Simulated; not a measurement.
# SbCsEr3, a composed functional: a self-consistent calculation at fixed positions

Program: an electronic-structure code (development build), plane waves with its own PAW datasets. The cell is a known structure type with other elements put in, at an estimated volume. It was generated, and needn't be a real material.

## Input

Lengths are in Å, energies in eV and positions fractional. Keys for the starting density, mixing and convergence are left out.

```yaml
crystal:
  lattice:
    - [5.454811, 0.0, 0.0]
    - [0.0, 5.454811, 0.0]
    - [0.0, 0.0, 5.454811]
  atoms:
    - { symbol: Sb, position: [0.5, 0.5, 0.5] }
    - { symbol: Cs, position: [0.0, 0.0, 0.0] }
    - { symbol: Er, position: [0.5, 0.5, 0.0] }
    - { symbol: Er, position: [0.0, 0.5, 0.5] }
    - { symbol: Er, position: [0.5, 0.0, 0.5] }
kpoints:
  mp_grid: { grid: [4, 4, 4], shift: [0.5, 0.5, 0.5] }
magnetization:
  spin_polarized: false
scf:
  occupations: { method: fermi_dirac }
  lower_state_search: standard
hamiltonian:
  pseudopotentials: { kind: paw }
  xc: { exchange: r2scan, correlation: pbesol }
basis:
  ecutwfc: 500
```

## Result

- Free energy: -48526.2621 eV per cell, -9705.2524 eV per atom (its zero depends on the PAW datasets)
- Energy extrapolated to zero smearing: -48525.6941 eV per cell
- Valence electrons: 90
- k-points at the start of the run: 32 (the crystal's symmetry wasn't imposed)
- Spin: not polarised

Electrons near each atom are the smooth valence density's integral over a sphere (radii in Å: Sb 1.40, Cs 1.40, Er 1.40). The spheres may overlap, only waves up to 11 Å⁻¹ are summed, and the values aren't ionic charges.

| Atom | Electrons |
|---|---|
| Sb 1 | 13.77 |
| Cs 2 | 6.73 |
| Er 3 | 20.11 |
| Er 4 | 20.11 |
| Er 5 | 20.11 |

Long-wave Fourier components of the smooth valence density, as its integral over the cell times exp(-iG·r), in electrons:

| h k l | d, Å | Re | Im |
|---|---|---|---|
| 0 0 1 | 5.455 | -25.3 | 0.00 |
| 0 1 0 | 5.455 | -25.3 | 0.00 |
| 1 0 0 | 5.455 | -25.3 | 0.00 |
| 0 1 1 | 3.857 | -1.47 | 0.00 |
| 0 1 -1 | 3.857 | -1.48 | 0.00 |
| 1 0 1 | 3.857 | -1.47 | 0.00 |
| 1 0 -1 | 3.857 | -1.48 | 0.00 |
| 1 1 0 | 3.857 | -1.47 | 0.00 |
| 1 -1 0 | 3.857 | -1.48 | 0.00 |
| 1 1 1 | 3.149 | 38.8 | 0.00 |
| 1 1 -1 | 3.149 | 38.7 | 0.00 |
| 1 -1 1 | 3.149 | 38.7 | 0.00 |
| 1 -1 -1 | 3.149 | 38.7 | 0.00 |
| 0 0 2 | 2.727 | 51.8 | 0.00 |

This state isn't known to be the ground state.
